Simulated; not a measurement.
# O8V4, r2SCAN: a self-consistent calculation at fixed positions

Program: an electronic-structure code (development build), plane waves with its own PAW datasets. The cell is strained, with displaced atoms. It was generated, and needn't be a real material.

## Input

Lengths are in Å, energies in eV and positions fractional. Keys for the starting density, mixing and convergence are left out.

```yaml
crystal:
  lattice:
    - [4.47388453, 2.89659856, -0.09655347]
    - [4.47121271, -2.89238754, -0.00612441]
    - [0.07460059, 0.07112311, -4.55382507]
  atoms:
    - { symbol: O, position: [0.11243097, 0.13577701, 0.2220289] }
    - { symbol: O, position: [0.89048093, 0.86933023, 0.772725] }
    - { symbol: V, position: [0.26772749, 0.74241311, 0.00089667] }
    - { symbol: V, position: [0.7437512, 0.25400465, 0.01188374] }
    - { symbol: V, position: [0.24439584, 0.23964239, 0.49567868] }
    - { symbol: V, position: [0.77072027, 0.75987005, 0.50307008] }
    - { symbol: O, position: [0.36615073, 0.90097021, 0.66991254] }
    - { symbol: O, position: [0.09433269, 0.64993476, 0.30386628] }
    - { symbol: O, position: [0.63457465, 0.09693213, 0.30871671] }
    - { symbol: O, position: [0.88646085, 0.37474868, 0.69403974] }
    - { symbol: O, position: [0.60479533, 0.60572637, 0.20647817] }
    - { symbol: O, position: [0.38580938, 0.39851601, 0.8173165] }
kpoints:
  mp_grid: { grid: [4, 4, 4], shift: [0.5, 0.5, 0.0] }
magnetization:
  spin_polarized: false
scf:
  occupations: { method: fermi_dirac }
  lower_state_search: "off"
hamiltonian:
  pseudopotentials: { kind: paw }
  xc: r2scan
basis:
  ecutwfc: 500
```

## Result

- Free energy: -16225.4159 eV per cell, -1352.1180 eV per atom (its zero depends on the PAW datasets)
- Energy extrapolated to zero smearing: -16225.2909 eV per cell
- Valence electrons: 100
- k-points at the start of the run: 32
- Spin: not polarised

Electrons near each atom are the smooth valence density's integral over a sphere (radii in Å: O 0.95, V 1.40). The spheres may overlap, only waves up to 11 Å⁻¹ are summed, and the values aren't ionic charges.

| Atom | Electrons |
|---|---|
| O 1 | 5.83 |
| O 2 | 5.85 |
| V 3 | 13.34 |
| V 4 | 13.35 |
| V 5 | 13.74 |
| V 6 | 14.17 |
| O 7 | 5.79 |
| O 8 | 5.83 |
| O 9 | 5.83 |
| O 10 | 5.77 |
| O 11 | 5.76 |
| O 12 | 5.76 |

Long-wave Fourier components of the smooth valence density, as the integral over the cell of the density times exp(-iG·r), in electrons:

| h k l | d, Å | Re | Im |
|---|---|---|---|
| 1 0 0 | 4.859 | 1.45 | 0.20 |
| 0 1 0 | 4.858 | 0.97 | 0.58 |
| 0 0 1 | 4.551 | -2.80 | -1.45 |
| 1 1 0 | 4.471 | 1.32 | 0.42 |
| 1 0 1 | 3.392 | -3.22 | 0.01 |
| 0 1 -1 | 3.340 | -3.89 | -0.45 |
| 0 1 1 | 3.303 | -5.30 | -1.46 |
| 1 0 -1 | 3.255 | -4.81 | -0.56 |
| 1 1 1 | 3.235 | 34.7 | -0.74 |
| 1 1 -1 | 3.146 | 35.2 | 0.61 |
| 1 -1 0 | 2.893 | 0.48 | -0.71 |
| 2 1 0 | 2.650 | -7.46 | 0.95 |
| 1 2 0 | 2.650 | -7.72 | 1.01 |
| 1 -1 1 | 2.477 | -17.6 | 2.29 |

This state isn't known to be the ground state.
